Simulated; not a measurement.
# B3H6NaSr4, r2SCAN: a self-consistent calculation at fixed positions

Program: an electronic-structure code (development build), plane waves with its own PAW datasets. The cell is a known structure type with other elements put in, at an estimated volume, with no exact symmetry. It was generated, and needn't be a real material.

## Input

Lengths are in Å, energies in eV and positions fractional. Keys for the starting density, mixing and convergence are left out.

```yaml
crystal:
  lattice:
    - [-3.85983501, 3.86542979, 3.85075541]
    - [3.8746199, -3.8499605, 3.85007203]
    - [3.8545586, 3.84468409, -3.83528612]
  atoms:
    - { symbol: B, position: [0.037657, 0.519795, 0.511221] }
    - { symbol: B, position: [0.492052, 0.004476, 0.496903] }
    - { symbol: B, position: [0.509828, 0.497409, 0.012005] }
    - { symbol: H, position: [0.027459, 0.336404, 0.347155] }
    - { symbol: H, position: [0.334786, 0.004823, 0.328891] }
    - { symbol: H, position: [0.989346, 0.673081, 0.679473] }
    - { symbol: H, position: [0.687767, 0.998233, 0.678673] }
    - { symbol: H, position: [0.342046, 0.322959, 0.013877] }
    - { symbol: H, position: [0.680361, 0.688529, 0.020493] }
    - { symbol: Na, position: [0.009928, 0.021855, 0.000186] }
    - { symbol: Sr, position: [0.494003, 0.493715, 0.484303] }
    - { symbol: Sr, position: [0.494553, 0.994814, 0.994501] }
    - { symbol: Sr, position: [0.983401, 0.987726, 0.495196] }
    - { symbol: Sr, position: [0.000458, 0.49471, 0.999554] }
kpoints:
  mp_grid: { grid: [4, 4, 4], shift: [0.5, 0.5, 0.0] }
magnetization:
  spin_polarized: false
scf:
  occupations: { method: fermi_dirac }
  lower_state_search: "off"
hamiltonian:
  pseudopotentials: { kind: paw }
  xc: r2scan
basis:
  ecutwfc: 500
```

## Result

- Free energy: -16270.0649 eV per cell, -1162.1475 eV per atom (its zero depends on the PAW datasets)
- Energy extrapolated to zero smearing: -16269.9888 eV per cell
- Valence electrons: 64
- k-points at the start of the run: 32
- Spin: not polarised

Electrons near each atom are the smooth valence density's integral over a sphere (radii in Å: B 1.15, H 0.66, Na 1.40, Sr 1.40). The spheres may overlap, only waves up to 11 Å⁻¹ are summed, and the values aren't ionic charges.

| Atom | Electrons |
|---|---|
| B 1 | 2.53 |
| B 2 | 2.56 |
| B 3 | 2.58 |
| H 4 | 0.71 |
| H 5 | 0.73 |
| H 6 | 0.64 |
| H 7 | 0.64 |
| H 8 | 0.70 |
| H 9 | 0.67 |
| Na 10 | 8.50 |
| Sr 11 | 8.03 |
| Sr 12 | 8.02 |
| Sr 13 | 8.02 |
| Sr 14 | 8.01 |

Long-wave Fourier components of the smooth valence density, as its integral over the cell times exp(-iG·r), in electrons:

| h k l | d, Å | Re | Im |
|---|---|---|---|
| 0 1 0 | 5.466 | 5.52 | -0.55 |
| 1 -1 0 | 5.462 | 5.74 | 0.93 |
| 1 0 0 | 5.460 | 5.40 | -0.79 |
| 0 0 1 | 5.455 | 5.50 | -0.81 |
| 1 0 -1 | 5.445 | 5.62 | -1.21 |
| 0 1 -1 | 5.438 | 5.58 | -2.34 |
| 1 -1 -1 | 3.865 | -8.39 | 1.62 |
| 1 -1 1 | 3.855 | -8.46 | -1.18 |
| 1 1 -1 | 3.850 | -8.44 | -3.16 |
| 0 1 1 | 3.157 | 3.50 | -0.63 |
| 1 -2 0 | 3.155 | 3.51 | 1.22 |
| 1 1 0 | 3.154 | 3.16 | 0.14 |
| 1 0 1 | 3.153 | 3.32 | 0.34 |
| 2 -1 0 | 3.152 | 3.61 | 2.07 |

This state isn't known to be the ground state.
